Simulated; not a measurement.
# Ba2CaMoO6, PBE: a self-consistent calculation at fixed positions

Program: an electronic-structure code (development build), plane waves with its own PAW datasets. The cell is strained, with displaced atoms. It was generated, and needn't be a real material.

## Input

Lengths are in Å, energies in eV and positions fractional. Keys for the starting density, mixing and convergence are left out.

```yaml
crystal:
  lattice:
    - [0.07468, 4.01214, 3.876964]
    - [4.525175, -0.15653, 4.108173]
    - [4.402217, 4.120392, -0.033572]
  atoms:
    - { symbol: Ba, position: [0.252627, 0.257948, 0.231789] }
    - { symbol: Ba, position: [0.74994, 0.701226, 0.764236] }
    - { symbol: Ca, position: [0.000506, 0.944451, 0.015444] }
    - { symbol: Mo, position: [0.48525, 0.487281, 0.515661] }
    - { symbol: O, position: [0.730008, 0.27335, 0.309432] }
    - { symbol: O, position: [0.268997, 0.692083, 0.297216] }
    - { symbol: O, position: [0.218956, 0.747652, 0.754208] }
    - { symbol: O, position: [0.752911, 0.235845, 0.756944] }
    - { symbol: O, position: [0.275335, 0.28164, 0.701109] }
    - { symbol: O, position: [0.737727, 0.720152, 0.25447] }
kpoints:
  mp_grid: { grid: [4, 4, 4], shift: [0.0, 0.0, 0.5] }
magnetization:
  spin_polarized: false
scf:
  occupations: { method: cold, width: 0.2745 }
  lower_state_search: "off"
hamiltonian:
  pseudopotentials: { kind: paw }
  xc: pbe
basis:
  ecutwfc: 420
```

## Result

- Free energy: -22085.7656 eV per cell, -2208.5766 eV per atom (its zero depends on the PAW datasets)
- Energy extrapolated to zero smearing: -22085.7656 eV per cell
- Valence electrons: 80
- k-points at the start of the run: 32
- Spin: not polarised

Electrons near each atom are the smooth valence density's integral over a sphere (radii in Å: Ba 1.40, Ca 1.40, Mo 1.40, O 0.95). The spheres may overlap, only waves up to 11 Å⁻¹ are summed, and the values aren't ionic charges.

| Atom | Electrons |
|---|---|
| Ba 1 | 7.37 |
| Ba 2 | 7.38 |
| Ca 3 | 9.26 |
| Mo 4 | 14.31 |
| O 5 | 5.72 |
| O 6 | 5.79 |
| O 7 | 5.67 |
| O 8 | 5.66 |
| O 9 | 5.89 |
| O 10 | 5.77 |

Long-wave Fourier components of the smooth valence density, as its integral over the cell times exp(-iG·r), in electrons:

| h k l | d, Å | Re | Im |
|---|---|---|---|
| 0 1 0 | 5.031 | -10.2 | 1.32 |
| 0 0 1 | 4.844 | -6.58 | 0.71 |
| 1 1 1 | 4.773 | -7.10 | 1.69 |
| 1 0 0 | 4.661 | -4.25 | -0.68 |
| 0 1 1 | 4.422 | 17.1 | 4.83 |
| 1 0 1 | 4.138 | 16.6 | 2.31 |
| 1 1 0 | 4.000 | 16.5 | 5.84 |
| 1 2 1 | 3.038 | 10.7 | 8.83 |
| 1 -1 0 | 3.035 | 11.4 | -2.62 |
| 1 1 2 | 3.008 | 12.2 | 7.92 |
| 0 1 -1 | 2.973 | 11.4 | 3.56 |
| 1 0 -1 | 2.900 | 11.2 | 1.08 |
| 2 1 1 | 2.787 | 9.22 | 3.92 |
| 0 2 1 | 2.686 | -1.42 | 1.41 |

This state isn't known to be the ground state.
